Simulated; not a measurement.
# NaBa2ReO6, r2SCAN: a self-consistent calculation at fixed positions

Program: an electronic-structure code (development build), plane waves with its own PAW datasets. The cell is strained, with displaced atoms. It was generated, and needn't be a real material.

## Input

Lengths are in Å, energies in eV and positions fractional. Keys for the starting density, mixing and convergence are left out.

```yaml
crystal:
  lattice:
    - [0.13004, 3.999081, 4.03007]
    - [4.192037, 0.143914, 4.016196]
    - [4.399899, 4.193068, -0.063948]
  atoms:
    - { symbol: Na, position: [0.476757, 0.512271, 0.492195] }
    - { symbol: Ba, position: [0.27108, 0.241816, 0.272182] }
    - { symbol: Ba, position: [0.756139, 0.77523, 0.736854] }
    - { symbol: Re, position: [0.963562, 0.966428, 0.046557] }
    - { symbol: O, position: [0.785279, 0.218561, 0.221279] }
    - { symbol: O, position: [0.217257, 0.752627, 0.22652] }
    - { symbol: O, position: [0.218621, 0.718815, 0.818138] }
    - { symbol: O, position: [0.760383, 0.235297, 0.76517] }
    - { symbol: O, position: [0.211119, 0.268648, 0.757643] }
    - { symbol: O, position: [0.722341, 0.75585, 0.256668] }
kpoints:
  mp_grid: { grid: [4, 4, 4], shift: [0.5, 0.0, 0.0] }
magnetization:
  spin_polarized: false
scf:
  occupations: { method: methfessel_paxton, width: 0.048 }
  lower_state_search: "off"
hamiltonian:
  pseudopotentials: { kind: paw }
  xc: r2scan
basis:
  ecutwfc: 500
```

## Result

- Free energy: -27717.2620 eV per cell, -2771.7262 eV per atom (its zero depends on the PAW datasets)
- Energy extrapolated to zero smearing: -27717.2620 eV per cell
- Valence electrons: 80
- k-points at the start of the run: 32
- Spin: not polarised

Electrons near each atom are the smooth valence density's integral over a sphere (radii in Å: Na 1.40, Ba 1.40, Re 1.40, O 0.95). The spheres may overlap, only waves up to 11 Å⁻¹ are summed, and the values aren't ionic charges.

| Atom | Electrons |
|---|---|
| Na 1 | 9.00 |
| Ba 2 | 7.40 |
| Ba 3 | 7.38 |
| Re 4 | 14.91 |
| O 5 | 5.78 |
| O 6 | 5.86 |
| O 7 | 5.68 |
| O 8 | 5.67 |
| O 9 | 5.64 |
| O 10 | 5.79 |

Long-wave Fourier components of the smooth valence density, as the integral over the cell of the density times exp(-iG·r), in electrons:

| h k l | d, Å | Re | Im |
|---|---|---|---|
| 0 0 1 | 4.910 | 6.28 | -3.64 |
| 1 1 1 | 4.810 | 7.15 | 0.97 |
| 1 0 0 | 4.613 | 6.57 | 1.42 |
| 0 1 0 | 4.595 | 4.39 | 2.67 |
| 0 1 1 | 4.220 | 17.9 | -1.50 |
| 1 1 0 | 4.054 | 16.0 | 7.97 |
| 1 0 1 | 4.014 | 17.7 | 1.30 |
| 1 1 2 | 3.035 | 13.6 | -1.84 |
| 1 0 -1 | 2.950 | 12.4 | 1.40 |
| 1 2 1 | 2.898 | 11.2 | 0.74 |
| 0 1 -1 | 2.869 | 9.78 | 5.53 |
| 2 1 1 | 2.837 | 11.4 | -0.87 |
| 1 -1 0 | 2.797 | 11.1 | 5.31 |
| 0 1 2 | 2.600 | -2.23 | -2.38 |

This state isn't known to be the ground state.
